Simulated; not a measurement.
# Ta2Mn2N4, PBE with spin-orbit coupling: a self-consistent calculation at fixed positions

Program: an electronic-structure code (development build), plane waves with its own PAW datasets. The cell is a known structure type with other elements put in, at an estimated volume. It was generated, and needn't be a real material.

## Input

Lengths are in Å, energies in eV and positions fractional. Keys for the starting density, mixing and convergence are left out.

```yaml
crystal:
  lattice:
    - [6.319338, 0.0, 0.0]
    - [-1.579835, 2.736358, 0.0]
    - [0.0, -1.824235, 5.856541]
  atoms:
    - { symbol: Ta, position: [0.25, 0.0, 0.5] }
    - { symbol: Ta, position: [0.75, 0.0, 0.5] }
    - { symbol: Mn, position: [0.0, 0.0, 0.0], spin: 4.5, spin_axis: [0.0, -0.29739, 0.95475] }
    - { symbol: Mn, position: [0.5, 0.0, 0.0], spin: -4.5, spin_axis: [0.0, -0.29739, 0.95475] }
    - { symbol: "N", position: [0.0595, 0.238, 0.357] }
    - { symbol: "N", position: [0.5595, 0.238, 0.357] }
    - { symbol: "N", position: [0.4405, 0.762, 0.643] }
    - { symbol: "N", position: [0.9405, 0.762, 0.643] }
kpoints:
  mp_grid: { grid: [4, 7, 3], shift: [0.0, 0.5, 0.5] }
magnetization:
  noncollinear: true
  spin_orbit: true
scf:
  occupations: { method: gaussian, width: 0.0656 }
hamiltonian:
  pseudopotentials: { kind: paw_fr }
  xc: pbe
total_charge: 1
basis:
  ecutwfc: 420
```

## Result

- Free energy: -29259.2801 eV per cell, -3657.4100 eV per atom (its zero depends on the PAW datasets)
- Energy extrapolated to zero smearing: -29259.2780 eV per cell
- Valence electrons: 75
- k-points at the start of the run: 43
- Spin: spinor wavefunctions
- Total spin moment of the cell: about (0.0, 0.0, 0.0) μB

Electrons near each atom are the smooth valence density's integral over a sphere (radii in Å: Ta 1.40, Mn 1.40, N 1.02). The spheres may overlap, only waves up to 11 Å⁻¹ are summed, and the values aren't ionic charges. The spin moments are the program's own, under a smooth weight round each atom that overlaps its neighbours', so an atom can show some of a neighbour's spin and they needn't add up to the total.

| Atom | Electrons | Spin moment (x, y, z), μB |
|---|---|---|
| Ta 1 | 12.01 | 0.00, 0.00, 0.00 |
| Ta 2 | 12.01 | 0.00, 0.00, 0.00 |
| Mn 3 | 13.98 | -3.13, -1.68, 0.54 |
| Mn 4 | 13.98 | 3.13, 1.68, -0.54 |
| N 5 | 5.17 | -0.07, -0.04, 0.01 |
| N 6 | 5.17 | 0.07, 0.04, -0.01 |
| N 7 | 5.17 | 0.07, 0.04, -0.01 |
| N 8 | 5.17 | -0.07, -0.04, 0.01 |

Long-wave Fourier components of the smooth valence density, as its integral over the cell times exp(-iG·r), in electrons:

| h k l | d, Å | Re | Im |
|---|---|---|---|
| 0 0 1 | 5.856 | -5.78 | 0.00 |
| 0 0 2 | 2.928 | 29.8 | 0.00 |
| 0 1 -1 | 2.704 | 17.2 | 0.00 |
| 2 -1 0 | 2.704 | 17.2 | 0.00 |
| 2 0 0 | 2.704 | 17.4 | 0.00 |
| 0 1 0 | 2.613 | 30.5 | 0.00 |
| 2 -1 1 | 2.612 | 30.5 | 0.00 |
| 2 0 -1 | 2.612 | 30.6 | 0.00 |
| 0 1 -2 | 2.322 | 15.8 | 0.00 |
| 2 -1 -1 | 2.322 | 15.8 | 0.00 |
| 2 0 1 | 2.322 | 15.9 | 0.00 |
| 0 1 1 | 2.159 | 0.05 | 0.00 |
| 2 -1 2 | 2.159 | 0.06 | 0.00 |
| 2 0 -2 | 2.159 | 0.16 | 0.00 |

This state isn't known to be the ground state.
